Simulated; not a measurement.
# O, PBE: a self-consistent calculation at fixed positions

Program: an electronic-structure code (development build), plane waves with its own PAW datasets. The system is an isolated atom, molecule or cluster in a periodic box.

## Input

Lengths are in Å, energies in eV and positions fractional. Keys for the starting density, mixing and convergence are left out.

```yaml
crystal:
  lattice:
    - [6.037952, 0.0, 0.0]
    - [0.0, 5.605267, 0.0]
    - [0.0, 0.0, 8.654358]
  atoms:
    - { symbol: O, position: [0.55871, 0.892283, 0.964044] }
kpoints:
  mp_grid: { grid: [1, 1, 1], shift: [0.0, 0.0, 0.0] }
magnetization:
  spin_polarized: false
scf:
  occupations: { method: fermi_dirac }
  lower_state_search: "off"
hamiltonian:
  pseudopotentials: { kind: paw }
  xc: pbe
basis:
  ecutwfc: 420
```

## Result

- Free energy: -560.3274 eV per cell, -560.3274 eV per atom (its zero depends on the PAW datasets)
- Energy extrapolated to zero smearing: -560.1364 eV per cell
- Valence electrons: 6
- k-points at the start of the run: 1
- Spin: not polarised

Electrons near each atom are the smooth valence density's integral over a sphere (radii in Å: O 0.95). The spheres may overlap, only waves up to 11 Å⁻¹ are summed, and the values aren't ionic charges.

| Atom | Electrons |
|---|---|
| O 1 | 5.00 |

Long-wave Fourier components of the smooth valence density, as its integral over the cell times exp(-iG·r), in electrons:

| h k l | d, Å | Re | Im |
|---|---|---|---|
| 0 0 1 | 8.654 | 5.58 | 1.28 |
| 1 0 0 | 6.038 | -5.09 | 1.97 |
| 0 1 0 | 5.605 | 4.19 | 3.36 |
| 1 0 1 | 4.952 | -5.16 | 0.74 |
| 1 0 -1 | 4.952 | -4.32 | 2.92 |
| 0 1 1 | 4.705 | 3.18 | 4.03 |
| 0 1 -1 | 4.705 | 4.62 | 2.24 |
| 0 0 2 | 4.327 | 4.49 | 2.18 |
| 1 1 0 | 4.108 | -4.68 | -1.49 |
| 1 -1 0 | 4.108 | -2.46 | 4.24 |
| 1 1 1 | 3.711 | -4.05 | -2.39 |
| 1 1 -1 | 3.711 | -4.69 | -0.39 |
| 1 -1 1 | 3.711 | -3.21 | 3.44 |
| 1 -1 -1 | 3.711 | -1.39 | 4.49 |

This state isn't known to be the ground state.
